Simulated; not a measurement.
# Ga2PtLi, revPBE: a self-consistent calculation at fixed positions

Program: an electronic-structure code (development build), plane waves with its own PAW datasets. The cell is a known structure type with other elements put in, at an estimated volume, with no exact symmetry. It was generated, and needn't be a real material.

## Input

Lengths are in Å, energies in eV and positions fractional. Keys for the starting density, mixing and convergence are left out.

```yaml
crystal:
  lattice:
    - [0.00199761, 3.12146729, 3.12466307]
    - [3.118431, 0.007191, 3.11946968]
    - [3.12138655, 3.11922845, 0.00423645]
  atoms:
    - { symbol: Ga, position: [0.219699, 0.273539, 0.263988] }
    - { symbol: Ga, position: [0.73739, 0.735136, 0.771529] }
    - { symbol: Pt, position: [0.538907, 0.540264, 0.438827] }
    - { symbol: Li, position: [0.044358, 0.978662, 0.031631] }
kpoints:
  mp_grid: { grid: [5, 5, 5], shift: [0.0, 0.5, 0.0] }
magnetization:
  spin_polarized: false
scf:
  occupations: { method: fermi_dirac }
  lower_state_search: "off"
hamiltonian:
  pseudopotentials: { kind: paw }
  xc: revpbe
basis:
  ecutwfc: 420
```

## Result

- Free energy: -20314.0570 eV per cell, -5078.5143 eV per atom (its zero depends on the PAW datasets)
- Energy extrapolated to zero smearing: -20314.0423 eV per cell
- Valence electrons: 47
- k-points at the start of the run: 63
- Spin: not polarised

Electrons near each atom are the smooth valence density's integral over a sphere (radii in Å: Ga 1.40, Pt 1.40, Li 1.40). The spheres may overlap, only waves up to 11 Å⁻¹ are summed, and the values aren't ionic charges.

| Atom | Electrons |
|---|---|
| Ga 1 | 12.13 |
| Ga 2 | 12.15 |
| Pt 3 | 17.13 |
| Li 4 | 2.99 |

Long-wave Fourier components of the smooth valence density, as its integral over the cell times exp(-iG·r), in electrons:

| h k l | d, Å | Re | Im |
|---|---|---|---|
| 1 1 1 | 3.606 | -9.78 | 0.71 |
| 1 0 0 | 3.603 | -9.17 | 2.65 |
| 0 0 1 | 3.600 | -9.19 | -5.25 |
| 0 1 0 | 3.595 | -12.5 | 3.52 |
| 1 1 0 | 3.120 | -6.62 | -7.65 |
| 0 1 1 | 3.119 | -5.19 | 3.92 |
| 1 0 1 | 3.117 | -5.62 | 0.24 |
| 2 1 1 | 2.208 | 22.9 | -1.55 |
| 1 1 2 | 2.206 | 23.2 | -0.53 |
| 1 0 -1 | 2.206 | 21.9 | -0.85 |
| 1 2 1 | 2.205 | 23.1 | -3.42 |
| 1 -1 0 | 2.203 | 23.2 | 1.80 |
| 0 1 -1 | 2.202 | 22.0 | -2.64 |
| 2 2 1 | 1.883 | -4.73 | 2.47 |

This state isn't known to be the ground state.
